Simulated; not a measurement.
# Cs2YCl6Na, LDA with spin-orbit coupling: a self-consistent calculation at fixed positions

Program: an electronic-structure code (development build), plane waves with its own PAW datasets. The cell matches entry 4344487 of the Crystallography Open Database, at 1.018 times its volume per atom.

## Input

Lengths are in Å, energies in eV and positions fractional. Keys for the starting density, mixing and convergence are left out.

```yaml
crystal:
  lattice:
    - [0.0, 5.40141, 5.40141]
    - [5.40141, 0.0, 5.40141]
    - [5.40141, 5.40141, 0.0]
  atoms:
    - { symbol: Cs, position: [0.25, 0.25, 0.25] }
    - { symbol: Cs, position: [0.75, 0.75, 0.75] }
    - { symbol: "Y", position: [0.0, 0.0, 0.0] }
    - { symbol: Cl, position: [0.7561, 0.2439, 0.2439] }
    - { symbol: Cl, position: [0.2439, 0.7561, 0.2439] }
    - { symbol: Cl, position: [0.2439, 0.7561, 0.7561] }
    - { symbol: Cl, position: [0.7561, 0.2439, 0.7561] }
    - { symbol: Cl, position: [0.2439, 0.2439, 0.7561] }
    - { symbol: Cl, position: [0.7561, 0.7561, 0.2439] }
    - { symbol: Na, position: [0.5, 0.5, 0.5] }
kpoints:
  mp_grid: { grid: [3, 3, 3], shift: [0.0, 0.0, 0.0] }
magnetization:
  noncollinear: true
  spin_orbit: true
scf:
  occupations: { method: fermi_dirac, width: 0.0161 }
hamiltonian:
  pseudopotentials: { kind: paw_fr }
  xc: lda
basis:
  ecutwfc: 420
```

## Result

- Free energy: -22516.6947 eV per cell, -2251.6695 eV per atom (its zero depends on the PAW datasets)
- Energy extrapolated to zero smearing: -22516.6947 eV per cell
- Valence electrons: 80
- k-points at the start of the run: 4
- Spin: spinor wavefunctions, with every site's spin moment under 0.01 μB

Electrons near each atom are the smooth valence density's integral over a sphere (radii in Å: Cs 1.40, Y 1.40, Cl 1.28, Na 1.40). The spheres may overlap, only waves up to 11 Å⁻¹ are summed, and the values aren't ionic charges.

| Atom | Electrons |
|---|---|
| Cs 1 | 6.65 |
| Cs 2 | 6.65 |
| Y 3 | 8.84 |
| Cl 4 | 6.20 |
| Cl 5 | 6.20 |
| Cl 6 | 6.20 |
| Cl 7 | 6.20 |
| Cl 8 | 6.20 |
| Cl 9 | 6.20 |
| Na 10 | 8.28 |

Long-wave Fourier components of the smooth valence density, as its integral over the cell times exp(-iG·r), in electrons:

| h k l | d, Å | Re | Im |
|---|---|---|---|
| 0 0 1 | 6.237 | 2.04 | 0.00 |
| 0 1 0 | 6.237 | 2.04 | 0.00 |
| 1 0 0 | 6.237 | 2.04 | 0.00 |
| 1 1 1 | 6.237 | 2.04 | 0.00 |
| 0 1 1 | 5.401 | 15.4 | 0.00 |
| 1 0 1 | 5.401 | 15.4 | 0.00 |
| 1 1 0 | 5.401 | 15.4 | 0.00 |
| 0 1 -1 | 3.819 | 13.3 | 0.00 |
| 1 0 -1 | 3.819 | 13.3 | 0.00 |
| 1 1 2 | 3.819 | 13.3 | 0.00 |
| 1 -1 0 | 3.819 | 13.3 | 0.00 |
| 1 2 1 | 3.819 | 13.3 | 0.00 |
| 2 1 1 | 3.819 | 13.3 | 0.00 |
| 0 1 2 | 3.257 | -1.49 | 0.00 |

This state isn't known to be the ground state.
